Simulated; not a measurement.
# Sn4As4Ca2, a composed functional: a self-consistent calculation at fixed positions

Program: an electronic-structure code (development build), plane waves with its own PAW datasets. The cell is a known structure type with other elements put in, at an estimated volume. It was generated, and needn't be a real material.

## Input

Lengths are in Å, energies in eV and positions fractional. Keys for the starting density, mixing and convergence are left out.

```yaml
crystal:
  lattice:
    - [4.184297, 0.0, 0.0]
    - [-2.092148, 3.623711, 0.0]
    - [0.0, 0.0, 17.880247]
  atoms:
    - { symbol: Sn, position: [0.33333, 0.66667, 0.17198] }
    - { symbol: Sn, position: [0.66667, 0.33333, 0.67198] }
    - { symbol: Sn, position: [0.33333, 0.66667, 0.32802] }
    - { symbol: Sn, position: [0.66667, 0.33333, 0.82802] }
    - { symbol: As, position: [0.33333, 0.66667, 0.60362] }
    - { symbol: As, position: [0.66667, 0.33333, 0.10362] }
    - { symbol: As, position: [0.33333, 0.66667, 0.89638] }
    - { symbol: As, position: [0.66667, 0.33333, 0.39638] }
    - { symbol: Ca, position: [0.0, 0.0, 0.0] }
    - { symbol: Ca, position: [0.0, 0.0, 0.5] }
kpoints:
  mp_grid: { grid: [5, 5, 1], shift: [0.0, 0.0, 0.0] }
magnetization:
  spin_polarized: false
scf:
  occupations: { method: fermi_dirac }
  lower_state_search: "off"
hamiltonian:
  pseudopotentials: { kind: paw }
  xc: { exchange: r2scan, correlation: pbesol }
basis:
  ecutwfc: 500
```

## Result

- Free energy: -47325.7525 eV per cell, -4732.5753 eV per atom (its zero depends on the PAW datasets)
- Energy extrapolated to zero smearing: -47325.6442 eV per cell
- Valence electrons: 136
- k-points at the start of the run: 5
- Spin: not polarised

Electrons near each atom are the smooth valence density's integral over a sphere (radii in Å: Sn 1.40, As 1.40, Ca 1.40). The spheres may overlap, only waves up to 11 Å⁻¹ are summed, and the values aren't ionic charges.

| Atom | Electrons |
|---|---|
| Sn 1 | 12.26 |
| Sn 2 | 12.26 |
| Sn 3 | 12.26 |
| Sn 4 | 12.26 |
| As 5 | 14.22 |
| As 6 | 14.22 |
| As 7 | 14.22 |
| As 8 | 14.22 |
| Ca 9 | 8.41 |
| Ca 10 | 8.41 |

Long-wave Fourier components of the smooth valence density, as its integral over the cell times exp(-iG·r), in electrons:

| h k l | d, Å | Re | Im |
|---|---|---|---|
| 0 0 2 | 8.940 | 4.53 | 0.00 |
| 0 0 4 | 4.470 | -44.0 | 0.00 |
| 0 1 0 | 3.624 | -28.7 | 0.00 |
| 1 0 0 | 3.624 | -28.7 | 0.00 |
| 1 -1 0 | 3.624 | -28.7 | 0.00 |
| 0 1 1 | 3.551 | 4.83 | 0.00 |
| 0 1 -1 | 3.551 | -4.83 | 0.00 |
| 1 0 1 | 3.551 | -4.83 | 0.00 |
| 1 0 -1 | 3.551 | 4.83 | 0.00 |
| 1 -1 1 | 3.551 | 4.83 | 0.00 |
| 1 -1 -1 | 3.551 | -4.83 | 0.00 |
| 0 1 2 | 3.358 | 16.4 | 0.00 |
| 0 1 -2 | 3.358 | 16.4 | 0.00 |
| 1 0 2 | 3.358 | 16.4 | 0.00 |

This state isn't known to be the ground state.
